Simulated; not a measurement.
# OsTi, r2SCAN: a self-consistent calculation at fixed positions

Program: an electronic-structure code (development build), plane waves with its own PAW datasets. The cell is a known structure type with other elements put in, then strained and with its atoms displaced. It was generated, and needn't be a real material.

## Input

Lengths are in Å, energies in eV and positions fractional. Keys for the starting density, mixing and convergence are left out.

```yaml
crystal:
  lattice:
    - [3.008991, -0.011137, -0.024426]
    - [-0.011137, 3.052927, -0.043652]
    - [-0.024426, -0.043652, 2.926562]
  atoms:
    - { symbol: Os, position: [0.965076, 0.059908, 0.064024] }
    - { symbol: Ti, position: [0.519632, 0.520692, 0.491655] }
kpoints:
  mp_grid: { grid: [6, 6, 6], shift: [0.0, 0.0, 0.0] }
magnetization:
  spin_polarized: false
scf:
  occupations: { method: fermi_dirac }
  lower_state_search: "off"
hamiltonian:
  pseudopotentials: { kind: paw }
  xc: r2scan
basis:
  ecutwfc: 500
```

## Result

- Free energy: -13902.8973 eV per cell, -6951.4486 eV per atom (its zero depends on the PAW datasets)
- Energy extrapolated to zero smearing: -13902.8885 eV per cell
- Valence electrons: 28
- k-points at the start of the run: 112
- Spin: not polarised

Electrons near each atom are the smooth valence density's integral over a sphere (radii in Å: Os 1.40, Ti 1.40). The spheres may overlap, only waves up to 11 Å⁻¹ are summed, and the values aren't ionic charges.

| Atom | Electrons |
|---|---|
| Os 1 | 15.33 |
| Ti 2 | 11.79 |

Long-wave Fourier components of the smooth valence density, as its integral over the cell times exp(-iG·r), in electrons:

| h k l | d, Å | Re | Im |
|---|---|---|---|
| 0 1 0 | 3.052 | 1.28 | -2.49 |
| 1 0 0 | 3.009 | 1.65 | 2.94 |
| 0 0 1 | 2.925 | 0.99 | -3.90 |
| 1 -1 0 | 2.151 | 10.0 | 3.28 |
| 0 1 -1 | 2.143 | 10.9 | -0.80 |
| 1 1 0 | 2.134 | 10.7 | -2.19 |
| 1 0 -1 | 2.115 | 9.60 | 2.39 |
| 0 1 1 | 2.082 | 8.87 | -4.22 |
| 1 0 1 | 2.080 | 10.4 | -1.35 |
| 1 1 -1 | 1.751 | -0.06 | 2.11 |
| 1 -1 1 | 1.740 | -0.21 | 0.49 |
| 1 -1 -1 | 1.726 | -1.84 | 3.25 |
| 1 1 1 | 1.698 | -0.67 | -1.13 |
| 0 2 0 | 1.526 | 4.89 | -2.59 |

This state isn't known to be the ground state.
